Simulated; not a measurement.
# Ag3BS3, revPBE: a self-consistent calculation at fixed positions

Program: an electronic-structure code (development build), plane waves with its own PAW datasets. The cell is a known structure type with other elements put in, then strained and with its atoms displaced. It was generated, and needn't be a real material.

## Input

Lengths are in Å, energies in eV and positions fractional. Keys for the starting density, mixing and convergence are left out.

```yaml
crystal:
  lattice:
    - [5.53977, 3.185545, 1.26399]
    - [-5.535159, 3.183632, 1.248628]
    - [0.000649, -6.375144, 1.2714]
  atoms:
    - { symbol: Ag, position: [0.482124, 0.489057, 0.000361] }
    - { symbol: Ag, position: [0.049905, 0.522794, 0.522904] }
    - { symbol: Ag, position: [0.533948, 0.06781, 0.572862] }
    - { symbol: B, position: [0.992413, 0.006701, 0.002123] }
    - { symbol: S, position: [0.821368, 0.090527, 0.948545] }
    - { symbol: S, position: [0.986406, 0.841467, 0.124367] }
    - { symbol: S, position: [0.15681, 0.015824, 0.875921] }
kpoints:
  mp_grid: { grid: [5, 5, 5], shift: [0.0, 0.5, 0.0] }
magnetization:
  spin_polarized: false
scf:
  occupations: { method: fermi_dirac, width: 0.1143 }
  lower_state_search: "off"
hamiltonian:
  pseudopotentials: { kind: paw }
  xc: revpbe
basis:
  ecutwfc: 420
```

## Result

- Free energy: -25654.4328 eV per cell, -3664.9190 eV per atom (its zero depends on the PAW datasets)
- Energy extrapolated to zero smearing: -25654.4192 eV per cell
- Valence electrons: 78
- k-points at the start of the run: 63
- Spin: not polarised

Electrons near each atom are the smooth valence density's integral over a sphere (radii in Å: Ag 1.40, B 1.15, S 1.32). The spheres may overlap, only waves up to 11 Å⁻¹ are summed, and the values aren't ionic charges.

| Atom | Electrons |
|---|---|
| Ag 1 | 18.12 |
| Ag 2 | 17.98 |
| Ag 3 | 18.19 |
| B 4 | 4.93 |
| S 5 | 6.24 |
| S 6 | 5.89 |
| S 7 | 5.92 |

Long-wave Fourier components of the smooth valence density, as its integral over the cell times exp(-iG·r), in electrons:

| h k l | d, Å | Re | Im |
|---|---|---|---|
| 1 -1 0 | 5.537 | -8.28 | -2.49 |
| 1 0 -1 | 5.525 | -8.96 | 7.41 |
| 0 1 -1 | 5.523 | -9.14 | -4.48 |
| 0 0 1 | 3.522 | -2.76 | 9.17 |
| 1 0 0 | 3.521 | -5.88 | -2.31 |
| 0 1 0 | 3.515 | -5.38 | -4.15 |
| 2 -1 -1 | 3.195 | -12.9 | -11.7 |
| 1 -2 1 | 3.194 | -14.0 | 5.43 |
| 1 1 -2 | 3.187 | -13.5 | 0.83 |
| 1 -1 1 | 2.975 | 39.2 | -6.75 |
| 1 -1 -1 | 2.969 | 39.1 | 7.79 |
| 1 1 -1 | 2.962 | 39.0 | -3.16 |
| 2 -2 0 | 2.769 | 32.0 | -2.82 |
| 2 0 -2 | 2.762 | 32.0 | 9.87 |

This state isn't known to be the ground state.
